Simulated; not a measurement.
# NdBi2O4Br, r2SCAN: a self-consistent calculation at fixed positions

Program: an electronic-structure code (development build), plane waves with its own PAW datasets. The cell is a crystal's, with a point defect. It was generated, and needn't be a real material.

## Input

Lengths are in Å, energies in eV and positions fractional. Keys for the starting density, mixing and convergence are left out.

```yaml
crystal:
  lattice:
    - [3.923632, 0.008548, -0.07709]
    - [0.008548, 3.876364, 0.034558]
    - [-0.177304, 0.079481, 8.803771]
  atoms:
    - { symbol: Nd, position: [0.958964, 0.998357, 0.99695] }
    - { symbol: Bi, position: [0.471512, 0.539269, 0.708974] }
    - { symbol: Bi, position: [0.473136, 0.510619, 0.266572] }
    - { symbol: O, position: [0.492766, 0.931331, 0.83053] }
    - { symbol: O, position: [0.985486, 0.52912, 0.864834] }
    - { symbol: O, position: [0.453563, 0.978828, 0.164472] }
    - { symbol: O, position: [0.061426, 0.53861, 0.101128] }
    - { symbol: Br, position: [0.947038, 0.00506, 0.492197] }
kpoints:
  mp_grid: { grid: [5, 5, 2], shift: [0.5, 0.0, 0.5] }
magnetization:
  spin_polarized: false
scf:
  occupations: { method: fermi_dirac }
  lower_state_search: standard
hamiltonian:
  pseudopotentials: { kind: paw }
  xc: r2scan
basis:
  ecutwfc: 500
```

## Result

- Free energy: -37234.3779 eV per cell, -4654.2972 eV per atom (its zero depends on the PAW datasets)
- Energy extrapolated to zero smearing: -37234.1822 eV per cell
- Valence electrons: 75
- k-points at the start of the run: 25
- Spin: not polarised

Electrons near each atom are the smooth valence density's integral over a sphere (radii in Å: Nd 1.40, Bi 1.40, O 0.95, Br 1.40). The spheres may overlap, only waves up to 11 Å⁻¹ are summed, and the values aren't ionic charges.

| Atom | Electrons |
|---|---|
| Nd 1 | 11.86 |
| Bi 2 | 12.95 |
| Bi 3 | 12.89 |
| O 4 | 5.85 |
| O 5 | 5.73 |
| O 6 | 5.80 |
| O 7 | 5.82 |
| Br 8 | 6.13 |

Long-wave Fourier components of the smooth valence density, as its integral over the cell times exp(-iG·r), in electrons:

| h k l | d, Å | Re | Im |
|---|---|---|---|
| 0 0 1 | 8.797 | 15.7 | 0.59 |
| 0 0 2 | 4.399 | -9.98 | -2.14 |
| 1 0 0 | 3.921 | -7.24 | -3.00 |
| 0 1 0 | 3.876 | -6.76 | 7.90 |
| 1 0 -1 | 3.636 | 12.1 | -1.69 |
| 0 1 1 | 3.571 | 2.37 | 1.90 |
| 1 0 1 | 3.530 | 7.16 | 0.32 |
| 0 1 -1 | 3.523 | 7.81 | 3.13 |
| 1 0 -2 | 2.987 | 31.9 | 2.09 |
| 0 1 2 | 2.934 | 18.0 | -1.21 |
| 0 0 3 | 2.933 | -2.76 | -0.37 |
| 0 1 -2 | 2.882 | 17.7 | -4.97 |
| 1 0 2 | 2.871 | 23.6 | 7.95 |
| 1 1 0 | 2.763 | 6.78 | 1.76 |

This state isn't known to be the ground state.
